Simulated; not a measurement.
# SbNiY, a composed functional: a self-consistent calculation at fixed positions

Program: an electronic-structure code (development build), plane waves with its own PAW datasets. The cell is a known structure type with other elements put in, then strained and with its atoms displaced. It was generated, and needn't be a real material.

## Input

Lengths are in Å, energies in eV and positions fractional. Keys for the starting density, mixing and convergence are left out.

```yaml
crystal:
  lattice:
    - [0.02397, 3.064613, 3.046423]
    - [3.150825, -0.043413, 3.113805]
    - [3.129758, 3.110928, -0.022345]
  atoms:
    - { symbol: Sb, position: [0.003053, 0.015041, 0.989346] }
    - { symbol: Ni, position: [0.242022, 0.234046, 0.256945] }
    - { symbol: "Y", position: [0.504583, 0.506424, 0.503072] }
kpoints:
  mp_grid: { grid: [5, 5, 5], shift: [0.0, 0.5, 0.5] }
magnetization:
  spin_polarized: false
scf:
  occupations: { method: gaussian, width: 0.0149 }
  lower_state_search: "off"
hamiltonian:
  pseudopotentials: { kind: paw }
  xc: { exchange: r2scan, correlation: pbesol }
basis:
  ecutwfc: 500
```

## Result

- Free energy: -16227.6049 eV per cell, -5409.2016 eV per atom (its zero depends on the PAW datasets)
- Energy extrapolated to zero smearing: -16227.6049 eV per cell
- Valence electrons: 44
- k-points at the start of the run: 63
- Spin: not polarised

Electrons near each atom are the smooth valence density's integral over a sphere (radii in Å: Sb 1.40, Ni 1.38, Y 1.40). The spheres may overlap, only waves up to 11 Å⁻¹ are summed, and the values aren't ionic charges.

| Atom | Electrons |
|---|---|
| Sb 1 | 13.37 |
| Ni 2 | 17.96 |
| Y 3 | 9.05 |

Long-wave Fourier components of the smooth valence density, as the integral over the cell of the density times exp(-iG·r), in electrons:

| h k l | d, Å | Re | Im |
|---|---|---|---|
| 0 1 0 | 3.642 | 5.35 | -15.5 |
| 0 0 1 | 3.609 | 3.21 | -14.0 |
| 1 1 1 | 3.574 | 2.29 | 14.8 |
| 1 0 0 | 3.537 | 4.61 | -14.7 |
| 0 1 1 | 3.128 | 0.78 | -1.37 |
| 1 0 1 | 3.108 | 0.71 | 0.08 |
| 1 1 0 | 3.090 | 0.77 | -3.50 |
| 0 1 -1 | 2.224 | 21.2 | 0.51 |
| 1 2 1 | 2.214 | 21.0 | 0.99 |
| 1 1 2 | 2.206 | 21.3 | 0.48 |
| 1 -1 0 | 2.204 | 21.2 | -0.03 |
| 1 0 -1 | 2.183 | 20.9 | 0.48 |
| 2 1 1 | 2.160 | 20.6 | 0.95 |
| 0 2 1 | 1.895 | 1.30 | 9.41 |

This state isn't known to be the ground state. Spin polarisation was switched off, and a magnetic state may lie much lower.
